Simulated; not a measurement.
# Ni4O4H4Cl4, PBE: a self-consistent calculation at fixed positions

Program: an electronic-structure code (development build), plane waves with its own PAW datasets. The cell is a known structure type with other elements put in, then strained and with its atoms displaced. It was generated, and needn't be a real material.

## Input

Lengths are in Å, energies in eV and positions fractional. Keys for the starting density, mixing and convergence are left out.

```yaml
crystal:
  lattice:
    - [5.407487, 0.041311, -0.049543]
    - [0.049611, 6.383757, -0.0055]
    - [-2.558871, -0.023753, 5.342558]
  atoms:
    - { symbol: Ni, position: [0.250425, 0.119503, 0.965262] }
    - { symbol: Ni, position: [0.254415, 0.619451, 0.041078] }
    - { symbol: Ni, position: [0.748908, 0.892762, 0.034625] }
    - { symbol: Ni, position: [0.750294, 0.380126, 0.972077] }
    - { symbol: O, position: [0.151529, 0.345839, 0.109797] }
    - { symbol: O, position: [0.343453, 0.863164, 0.880425] }
    - { symbol: O, position: [0.849157, 0.653633, 0.887564] }
    - { symbol: O, position: [0.648696, 0.162383, 0.128519] }
    - { symbol: H, position: [0.22063, 0.351296, 0.29473] }
    - { symbol: H, position: [0.2771, 0.84956, 0.697259] }
    - { symbol: H, position: [0.76926, 0.653677, 0.694872] }
    - { symbol: H, position: [0.735333, 0.155754, 0.299283] }
    - { symbol: Cl, position: [0.32003, 0.410684, 0.675895] }
    - { symbol: Cl, position: [0.174791, 0.914242, 0.311133] }
    - { symbol: Cl, position: [0.679769, 0.587806, 0.317978] }
    - { symbol: Cl, position: [0.827198, 0.092789, 0.689803] }
kpoints:
  mp_grid: { grid: [4, 3, 4], shift: [0.5, 0.5, 0.0] }
magnetization:
  spin_polarized: false
scf:
  occupations: { method: fermi_dirac }
  lower_state_search: "off"
hamiltonian:
  pseudopotentials: { kind: paw }
  xc: pbe
basis:
  ecutwfc: 420
```

## Result

- Free energy: -30010.1795 eV per cell, -1875.6362 eV per atom (its zero depends on the PAW datasets)
- Energy extrapolated to zero smearing: -30009.9766 eV per cell
- Valence electrons: 128
- k-points at the start of the run: 24
- Spin: not polarised

Electrons near each atom are the smooth valence density's integral over a sphere (radii in Å: Ni 1.38, O 0.95, H 0.66, Cl 1.28). The spheres may overlap, only waves up to 11 Å⁻¹ are summed, and the values aren't ionic charges.

| Atom | Electrons |
|---|---|
| Ni 1 | 18.38 |
| Ni 2 | 17.96 |
| Ni 3 | 18.02 |
| Ni 4 | 18.05 |
| O 5 | 5.88 |
| O 6 | 5.88 |
| O 7 | 5.82 |
| O 8 | 5.95 |
| H 9 | 1.00 |
| H 10 | 1.01 |
| H 11 | 0.91 |
| H 12 | 1.22 |
| Cl 13 | 6.27 |
| Cl 14 | 6.30 |
| Cl 15 | 6.29 |
| Cl 16 | 6.30 |

Long-wave Fourier components of the smooth valence density, as its integral over the cell times exp(-iG·r), in electrons:

| h k l | d, Å | Re | Im |
|---|---|---|---|
| 0 1 0 | 6.383 | 1.02 | -1.82 |
| 0 0 1 | 5.319 | 69.3 | -1.54 |
| 1 0 0 | 4.855 | -0.09 | -0.18 |
| 1 0 -1 | 4.785 | -0.53 | -0.33 |
| 0 1 -1 | 4.089 | -3.85 | -2.25 |
| 0 1 1 | 4.083 | 6.10 | -0.12 |
| 1 1 0 | 3.889 | 1.12 | -0.01 |
| 1 1 -1 | 3.855 | -11.5 | 1.43 |
| 1 -1 0 | 3.840 | -0.39 | 0.08 |
| 1 -1 -1 | 3.803 | -12.3 | -0.83 |
| 0 2 0 | 3.192 | 5.82 | 0.04 |
| 1 0 1 | 2.990 | 0.42 | 0.50 |
| 1 0 -2 | 2.941 | 0.36 | -0.26 |
| 0 2 -1 | 2.739 | -0.17 | 0.20 |

This state isn't known to be the ground state.
